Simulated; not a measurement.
# Cs2Au2Si2, r2SCAN: a self-consistent calculation at fixed positions

Program: an electronic-structure code (development build), plane waves with its own PAW datasets. The cell is a known structure type with other elements put in, then strained and with its atoms displaced. It was generated, and needn't be a real material.

## Input

Lengths are in Å, energies in eV and positions fractional. Keys for the starting density, mixing and convergence are left out.

```yaml
crystal:
  lattice:
    - [2.320296, 4.05902, -0.052272]
    - [-2.365045, 4.084856, 0.011344]
    - [-0.124757, -0.04634, 9.391774]
  atoms:
    - { symbol: Cs, position: [0.017208, 0.998118, 0.001675] }
    - { symbol: Cs, position: [0.997298, 0.98281, 0.50266] }
    - { symbol: Au, position: [0.348859, 0.29515, 0.23791] }
    - { symbol: Au, position: [0.630759, 0.700858, 0.751759] }
    - { symbol: Si, position: [0.320371, 0.350571, 0.767124] }
    - { symbol: Si, position: [0.680854, 0.654529, 0.256382] }
kpoints:
  mp_grid: { grid: [5, 5, 2], shift: [0.5, 0.5, 0.5] }
magnetization:
  spin_polarized: false
scf:
  occupations: { method: fermi_dirac }
  lower_state_search: "off"
hamiltonian:
  pseudopotentials: { kind: paw }
  xc: r2scan
basis:
  ecutwfc: 500
```

## Result

- Free energy: -38975.5846 eV per cell, -6495.9308 eV per atom (its zero depends on the PAW datasets)
- Energy extrapolated to zero smearing: -38975.4877 eV per cell
- Valence electrons: 64
- k-points at the start of the run: 25
- Spin: not polarised

Electrons near each atom are the smooth valence density's integral over a sphere (radii in Å: Cs 1.40, Au 1.40, Si 1.40). The spheres may overlap, only waves up to 11 Å⁻¹ are summed, and the values aren't ionic charges.

| Atom | Electrons |
|---|---|
| Cs 1 | 6.73 |
| Cs 2 | 6.71 |
| Au 3 | 17.82 |
| Au 4 | 17.82 |
| Si 5 | 2.95 |
| Si 6 | 2.96 |

Long-wave Fourier components of the smooth valence density, as its integral over the cell times exp(-iG·r), in electrons:

| h k l | d, Å | Re | Im |
|---|---|---|---|
| 0 0 1 | 9.389 | 1.82 | 0.08 |
| 0 0 2 | 4.694 | -24.5 | -1.59 |
| 0 1 0 | 4.080 | -1.12 | 0.50 |
| 1 1 0 | 4.072 | -8.45 | -1.07 |
| 1 0 0 | 4.041 | -10.4 | -1.59 |
| 0 1 1 | 3.767 | -24.1 | -1.85 |
| 1 0 -1 | 3.750 | 17.5 | -0.14 |
| 1 1 -1 | 3.749 | -20.7 | -1.84 |
| 1 1 1 | 3.722 | 19.1 | 1.81 |
| 0 1 -1 | 3.717 | 23.2 | -1.12 |
| 1 0 1 | 3.674 | -18.9 | -2.84 |
| 0 0 3 | 3.130 | -3.36 | -0.20 |
| 0 1 2 | 3.108 | 12.7 | 0.34 |
| 1 0 -2 | 3.106 | 24.0 | 0.00 |

This state isn't known to be the ground state.
